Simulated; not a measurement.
# B6Cu3Ba2, PBE: a self-consistent calculation at fixed positions

Program: an electronic-structure code (development build), plane waves with its own PAW datasets. The cell is a crystal's, with a point defect. It was generated, and needn't be a real material.

## Input

Lengths are in Å, energies in eV and positions fractional. Keys for the starting density, mixing and convergence are left out.

```yaml
crystal:
  lattice:
    - [3.91475, -0.01052, -0.006555]
    - [-0.01052, 3.936134, 0.023053]
    - [-0.020214, 0.071089, 11.95947]
  atoms:
    - { symbol: B, position: [0.020688, 0.008364, 0.149931] }
    - { symbol: B, position: [0.001946, 0.014365, 0.856966] }
    - { symbol: Cu, position: [0.970816, 0.994262, 0.360075] }
    - { symbol: Cu, position: [0.99098, 0.017093, 0.636256] }
    - { symbol: Ba, position: [0.448702, 0.505537, 0.204815] }
    - { symbol: Ba, position: [0.492943, 0.47982, 0.79076] }
    - { symbol: Cu, position: [0.025877, 0.982626, 0.995076] }
    - { symbol: B, position: [0.997928, 0.502846, 0.394563] }
    - { symbol: B, position: [0.481509, 0.023418, 0.374824] }
    - { symbol: B, position: [0.975638, 0.482993, 0.620833] }
    - { symbol: B, position: [0.514644, 0.986052, 0.621482] }
kpoints:
  mp_grid: { grid: [5, 5, 2], shift: [0.0, 0.0, 0.0] }
magnetization:
  spin_polarized: false
scf:
  occupations: { method: fermi_dirac }
  lower_state_search: "off"
hamiltonian:
  pseudopotentials: { kind: paw }
  xc: pbe
basis:
  ecutwfc: 420
```

## Result

- Free energy: -32695.3261 eV per cell, -2972.3024 eV per atom (its zero depends on the PAW datasets)
- Energy extrapolated to zero smearing: -32695.2026 eV per cell
- Valence electrons: 95
- k-points at the start of the run: 26
- Spin: not polarised

Electrons near each atom are the smooth valence density's integral over a sphere (radii in Å: B 1.15, Cu 1.40, Ba 1.40). The spheres may overlap, only waves up to 11 Å⁻¹ are summed, and the values aren't ionic charges.

| Atom | Electrons |
|---|---|
| B 1 | 2.62 |
| B 2 | 2.98 |
| Cu 3 | 19.31 |
| Cu 4 | 19.38 |
| Ba 5 | 7.53 |
| Ba 6 | 7.53 |
| Cu 7 | 19.09 |
| B 8 | 2.41 |
| B 9 | 2.50 |
| B 10 | 2.57 |
| B 11 | 2.54 |

Long-wave Fourier components of the smooth valence density, as its integral over the cell times exp(-iG·r), in electrons:

| h k l | d, Å | Re | Im |
|---|---|---|---|
| 0 0 1 | 11.959 | -5.46 | 0.45 |
| 0 0 2 | 5.979 | -1.34 | 0.59 |
| 0 0 3 | 3.986 | 37.3 | 2.20 |
| 0 1 0 | 3.936 | 41.6 | -0.43 |
| 1 0 0 | 3.915 | 41.5 | -0.64 |
| 0 1 1 | 3.752 | -2.48 | 2.35 |
| 0 1 -1 | 3.726 | -7.20 | 2.42 |
| 1 0 -1 | 3.724 | -4.86 | -6.11 |
| 1 0 1 | 3.717 | -5.34 | -5.52 |
| 0 1 2 | 3.305 | 14.0 | 3.36 |
| 1 0 -2 | 3.280 | 18.2 | -2.44 |
| 1 0 2 | 3.270 | 14.2 | -1.06 |
| 0 1 -2 | 3.270 | 17.3 | 0.98 |
| 0 0 4 | 2.990 | -17.1 | 1.30 |

This state isn't known to be the ground state.
